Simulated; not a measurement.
# CuCoSi2Br7, PBE: a self-consistent calculation at fixed positions

Program: an electronic-structure code (development build), plane waves with its own PAW datasets. The cell is a known structure type with other elements put in, then strained and with its atoms displaced. It was generated, and needn't be a real material.

## Input

Lengths are in Å, energies in eV and positions fractional. Keys for the starting density, mixing and convergence are left out.

```yaml
crystal:
  lattice:
    - [2.224461, -5.592976, -0.005222]
    - [3.409754, 2.806808, 5.383685]
    - [-3.419984, -2.812162, 5.412187]
  atoms:
    - { symbol: Cu, position: [0.708211, 0.923193, 0.502982] }
    - { symbol: Co, position: [0.721297, 0.267881, 0.925341] }
    - { symbol: Si, position: [0.312142, 0.396387, 0.441004] }
    - { symbol: Si, position: [0.119257, 0.823558, 0.010025] }
    - { symbol: Br, position: [0.995257, 0.241636, 0.590116] }
    - { symbol: Br, position: [0.472875, 0.26988, 0.274303] }
    - { symbol: Br, position: [0.505147, 0.540451, 0.566715] }
    - { symbol: Br, position: [0.214944, 0.531873, 0.155274] }
    - { symbol: Br, position: [0.438651, 0.010145, 0.835461] }
    - { symbol: Br, position: [0.961758, 0.662294, 0.861484] }
    - { symbol: Br, position: [0.955272, 0.967006, 0.148643] }
kpoints:
  mp_grid: { grid: [3, 3, 3], shift: [0.0, 0.0, 0.5] }
magnetization:
  spin_polarized: false
scf:
  occupations: { method: fermi_dirac, width: 0.0274 }
  lower_state_search: "off"
hamiltonian:
  pseudopotentials: { kind: paw }
  xc: pbe
basis:
  ecutwfc: 420
```

## Result

- Free energy: -32492.2615 eV per cell, -2953.8420 eV per atom (its zero depends on the PAW datasets)
- Energy extrapolated to zero smearing: -32492.2526 eV per cell
- Valence electrons: 93
- k-points at the start of the run: 14
- Spin: not polarised

Electrons near each atom are the smooth valence density's integral over a sphere (radii in Å: Cu 1.40, Co 1.39, Si 1.40, Br 1.40). The spheres may overlap, only waves up to 11 Å⁻¹ are summed, and the values aren't ionic charges.

| Atom | Electrons |
|---|---|
| Cu 1 | 18.29 |
| Co 2 | 16.30 |
| Si 3 | 5.76 |
| Si 4 | 5.38 |
| Br 5 | 6.41 |
| Br 6 | 6.59 |
| Br 7 | 6.51 |
| Br 8 | 6.37 |
| Br 9 | 6.32 |
| Br 10 | 6.45 |
| Br 11 | 6.54 |

Long-wave Fourier components of the smooth valence density, as its integral over the cell times exp(-iG·r), in electrons:

| h k l | d, Å | Re | Im |
|---|---|---|---|
| 0 0 1 | 6.656 | -1.15 | 5.98 |
| 0 1 0 | 6.626 | 9.75 | -9.83 |
| 1 0 0 | 5.732 | -5.13 | 22.7 |
| 0 1 1 | 5.398 | -6.19 | -8.37 |
| 1 0 1 | 4.973 | -1.12 | -5.62 |
| 1 -1 0 | 4.968 | -5.91 | 10.5 |
| 0 1 -1 | 4.211 | -11.3 | -12.0 |
| 1 -1 1 | 4.031 | -19.8 | -39.6 |
| 1 -1 -1 | 3.934 | -26.0 | -14.8 |
| 1 1 1 | 3.926 | 30.7 | -3.66 |
| 1 0 -1 | 3.905 | 18.2 | -4.00 |
| 1 1 0 | 3.895 | 5.21 | 21.7 |
| 0 0 2 | 3.328 | 21.7 | 6.49 |
| 0 1 2 | 3.315 | 18.7 | 2.03 |

This state isn't known to be the ground state.
